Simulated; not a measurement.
# Lu2I2O2F3KMn, r2SCAN +U: a self-consistent calculation at fixed positions

Program: an electronic-structure code (development build), plane waves with its own PAW datasets. The cell is a stack of two films. It was generated, and needn't be a real material.

## Input

Lengths are in Å, energies in eV and positions fractional. Keys for the starting density, mixing and convergence are left out.

```yaml
crystal:
  lattice:
    - [4.057441, -0.003424, -0.007188]
    - [-0.003424, 4.056515, 0.017887]
    - [-0.024698, 0.06146, 13.937039]
  atoms:
    - { symbol: Lu, position: [0.435004, 0.138133, 0.230049] }
    - { symbol: Lu, position: [0.919779, 0.625928, 0.37707] }
    - { symbol: I, position: [0.916561, 0.650746, 0.112764] }
    - { symbol: I, position: [0.436331, 0.150485, 0.501798] }
    - { symbol: O, position: [0.431135, 0.641967, 0.304681] }
    - { symbol: O, position: [0.938547, 0.102471, 0.302567] }
    - { symbol: F, position: [0.217565, 0.956436, 0.895001] }
    - { symbol: F, position: [0.718108, 0.440117, 0.892591] }
    - { symbol: F, position: [0.736833, 0.931395, 0.727395] }
    - { symbol: K, position: [0.218161, 0.454778, 0.72382] }
    - { symbol: Mn, position: [0.727066, 0.934663, 0.893179] }
kpoints:
  mp_grid: { grid: [5, 5, 2], shift: [0.5, 0.5, 0.0] }
magnetization:
  spin_polarized: true
scf:
  occupations: { method: fermi_dirac, width: 0.0154 }
hamiltonian:
  pseudopotentials: { kind: paw }
  xc: r2scan
  hubbard:
    projectors: all-electron-ortho-atomic
    sites: [{ species: Mn, l: d, u_eff: 5.81 }]
basis:
  ecutwfc: 500
```

## Result

- Free energy: -53572.5058 eV per cell, -4870.2278 eV per atom (its zero depends on the PAW datasets)
- Energy extrapolated to zero smearing: -53572.5058 eV per cell
- Valence electrons: 141
- k-points at the start of the run: 26
- Spin: collinear
- Total spin moment of the cell: about 5.0 μB

Electrons near each atom are the smooth valence density's integral over a sphere (radii in Å: Lu 1.40, I 1.40, O 0.95, F 0.96, K 1.40, Mn 1.40). The spheres may overlap, only waves up to 11 Å⁻¹ are summed, and the values aren't ionic charges. The spin moments are the program's own, from other spheres that don't overlap.

| Atom | Electrons | Spin moment, μB |
|---|---|---|
| Lu 1 | 22.83 | 0.00 |
| Lu 2 | 22.85 | 0.00 |
| I 3 | 15.17 | 0.00 |
| I 4 | 15.16 | 0.00 |
| O 5 | 5.76 | 0.00 |
| O 6 | 5.76 | 0.00 |
| F 7 | 6.77 | 0.04 |
| F 8 | 6.77 | 0.04 |
| F 9 | 6.70 | 0.02 |
| K 10 | 7.80 | 0.00 |
| Mn 11 | 14.13 | 4.14 |

Eigenvalues of the Hubbard occupation matrices (spin up; spin down):

- Mn 11 3d: 0.98 0.99 1.00 1.00 1.00; 0.02 0.02 0.03 0.04 0.07

Long-wave Fourier components of the smooth valence density, as its integral over the cell times exp(-iG·r), in electrons:

| h k l | d, Å | Re | Im |
|---|---|---|---|
| 0 0 1 | 13.937 | -2.30 | -29.8 |
| 0 0 2 | 6.968 | -20.7 | 31.1 |
| 0 0 3 | 4.646 | -9.42 | 10.1 |
| 1 0 0 | 4.057 | -2.38 | 14.7 |
| 0 1 0 | 4.056 | 10.5 | 4.89 |
| 0 1 1 | 3.904 | 6.15 | 16.0 |
| 1 0 -1 | 3.899 | 8.35 | 12.6 |
| 1 0 1 | 3.892 | -1.03 | 9.17 |
| 0 1 -1 | 3.886 | 8.06 | 1.09 |
| 0 1 2 | 3.519 | -16.4 | 6.70 |
| 1 0 -2 | 3.512 | 22.6 | -3.35 |
| 1 0 2 | 3.501 | -9.05 | 14.8 |
| 0 1 -2 | 3.492 | 7.25 | 4.34 |
| 0 0 4 | 3.484 | -10.5 | 13.4 |

This state isn't known to be the ground state.
